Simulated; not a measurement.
# Ba2B2O6Co, LDA: a self-consistent calculation at fixed positions

Program: an electronic-structure code (development build), plane waves with its own PAW datasets. The cell is a known structure type with other elements put in, then strained and with its atoms displaced. It was generated, and needn't be a real material.

## Input

Lengths are in Å, energies in eV and positions fractional. Keys for the starting density, mixing and convergence are left out.

```yaml
crystal:
  lattice:
    - [2.664493, 4.604766, 1.8e-05]
    - [-2.684075, 4.616072, -0.001559]
    - [0.008153, -3.07453, 5.505269]
  atoms:
    - { symbol: Ba, position: [0.209952, 0.23133, 0.676801] }
    - { symbol: Ba, position: [0.758143, 0.777912, 0.343258] }
    - { symbol: B, position: [0.388602, 0.403548, 0.229865] }
    - { symbol: B, position: [0.619493, 0.632422, 0.78468] }
    - { symbol: O, position: [0.256662, 0.698793, 0.22726] }
    - { symbol: O, position: [0.244175, 0.287625, 0.230122] }
    - { symbol: O, position: [0.724392, 0.270244, 0.233511] }
    - { symbol: O, position: [0.731688, 0.276455, 0.769917] }
    - { symbol: O, position: [0.300966, 0.739328, 0.768662] }
    - { symbol: O, position: [0.759829, 0.768933, 0.785039] }
    - { symbol: Co, position: [0.994295, 0.000599, 0.022614] }
kpoints:
  mp_grid: { grid: [4, 4, 3], shift: [0.0, 0.5, 0.5] }
magnetization:
  spin_polarized: false
scf:
  occupations: { method: cold, width: 0.0495 }
  lower_state_search: "off"
hamiltonian:
  pseudopotentials: { kind: paw }
  xc: lda
basis:
  ecutwfc: 420
```

## Result

- Free energy: -20261.0660 eV per cell, -1841.9151 eV per atom (its zero depends on the PAW datasets)
- Energy extrapolated to zero smearing: -20261.0651 eV per cell
- Valence electrons: 79
- k-points at the start of the run: 24
- Spin: not polarised

Electrons near each atom are the smooth valence density's integral over a sphere (radii in Å: Ba 1.40, B 1.15, O 0.95, Co 1.39). The spheres may overlap, only waves up to 11 Å⁻¹ are summed, and the values aren't ionic charges.

| Atom | Electrons |
|---|---|
| Ba 1 | 7.42 |
| Ba 2 | 7.42 |
| B 3 | 5.69 |
| B 4 | 4.74 |
| O 5 | 5.83 |
| O 6 | 6.00 |
| O 7 | 5.72 |
| O 8 | 5.62 |
| O 9 | 5.72 |
| O 10 | 5.95 |
| Co 11 | 16.79 |

Long-wave Fourier components of the smooth valence density, as its integral over the cell times exp(-iG·r), in electrons:

| h k l | d, Å | Re | Im |
|---|---|---|---|
| 0 0 1 | 5.505 | 13.6 | -1.86 |
| 0 1 0 | 4.462 | 9.19 | 0.09 |
| 1 0 0 | 4.448 | 10.6 | 0.89 |
| 1 1 -1 | 4.441 | 10.7 | 3.39 |
| 0 1 -1 | 4.043 | 15.7 | -0.79 |
| 1 0 -1 | 4.030 | 16.1 | 2.30 |
| 1 1 0 | 4.025 | 14.8 | 1.70 |
| 0 1 1 | 3.082 | 6.78 | 1.09 |
| 1 0 1 | 3.078 | 6.83 | -1.64 |
| 1 1 -2 | 3.076 | 6.53 | 4.20 |
| 0 0 2 | 2.752 | -17.9 | -2.12 |
| 0 1 -2 | 2.691 | 23.2 | 3.29 |
| 1 0 -2 | 2.686 | 22.7 | 5.12 |
| 1 1 1 | 2.684 | 20.9 | -1.26 |

This state isn't known to be the ground state.
